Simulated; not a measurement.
# Os2Zn6Ga3, PBE: a self-consistent calculation at fixed positions

Program: an electronic-structure code (development build), plane waves with its own PAW datasets. The cell is a known structure type with other elements put in, at an estimated volume. It was generated, and needn't be a real material.

## Input

Lengths are in Å, energies in eV and positions fractional. Keys for the starting density, mixing and convergence are left out.

```yaml
crystal:
  lattice:
    - [3.633796, 6.293918, 0.0]
    - [-3.633796, 6.293918, 0.0]
    - [0.0, 0.0, 3.856353]
  atoms:
    - { symbol: Os, position: [0.3333, 0.3334, 0.0] }
    - { symbol: Os, position: [0.6667, 0.6666, 0.0] }
    - { symbol: Zn, position: [0.7128, 0.2872, 0.5] }
    - { symbol: Zn, position: [0.2872, 0.0, 0.5] }
    - { symbol: Zn, position: [0.0, 0.7128, 0.5] }
    - { symbol: Ga, position: [0.3871, 0.6129, 0.5] }
    - { symbol: Ga, position: [0.6129, 0.0, 0.5] }
    - { symbol: Ga, position: [0.0, 0.3871, 0.5] }
    - { symbol: Zn, position: [0.1916, 0.8084, 0.0] }
    - { symbol: Zn, position: [0.8084, 0.0, 0.0] }
    - { symbol: Zn, position: [0.0, 0.1916, 0.0] }
kpoints:
  mp_grid: { grid: [3, 3, 5], shift: [0.0, 0.0, 0.5] }
magnetization:
  spin_polarized: false
scf:
  occupations: { method: methfessel_paxton, width: 0.0343 }
  lower_state_search: "off"
hamiltonian:
  pseudopotentials: { kind: paw }
  xc: pbe
basis:
  ecutwfc: 420
```

## Result

- Free energy: -54025.8478 eV per cell, -4911.4407 eV per atom (its zero depends on the PAW datasets)
- Energy extrapolated to zero smearing: -54025.8471 eV per cell
- Valence electrons: 143
- k-points at the start of the run: 12
- Spin: not polarised

Electrons near each atom are the smooth valence density's integral over a sphere (radii in Å: Os 1.40, Zn 1.40, Ga 1.40). The spheres may overlap, only waves up to 11 Å⁻¹ are summed, and the values aren't ionic charges.

| Atom | Electrons |
|---|---|
| Os 1 | 14.38 |
| Os 2 | 14.38 |
| Zn 3 | 11.40 |
| Zn 4 | 11.40 |
| Zn 5 | 11.40 |
| Ga 6 | 12.32 |
| Ga 7 | 12.32 |
| Ga 8 | 12.32 |
| Zn 9 | 11.68 |
| Zn 10 | 11.68 |
| Zn 11 | 11.68 |

Long-wave Fourier components of the smooth valence density, as its integral over the cell times exp(-iG·r), in electrons:

| h k l | d, Å | Re | Im |
|---|---|---|---|
| 0 1 0 | 6.294 | 4.51 | 0.00 |
| 1 0 0 | 6.294 | 4.53 | 0.00 |
| 1 1 0 | 6.294 | 4.53 | 0.00 |
| 0 0 1 | 3.856 | -8.13 | 0.00 |
| 1 2 0 | 3.634 | -4.86 | 11.8 |
| 1 -1 0 | 3.634 | -4.86 | 11.8 |
| 2 1 0 | 3.634 | -4.86 | -11.8 |
| 0 1 1 | 3.288 | 5.44 | 0.00 |
| 0 1 -1 | 3.288 | 5.44 | 0.00 |
| 1 0 1 | 3.288 | 5.45 | 0.00 |
| 1 0 -1 | 3.288 | 5.45 | 0.00 |
| 1 1 1 | 3.288 | 5.45 | 0.00 |
| 1 1 -1 | 3.288 | 5.45 | 0.00 |
| 0 2 0 | 3.147 | -8.28 | 0.00 |

This state isn't known to be the ground state.
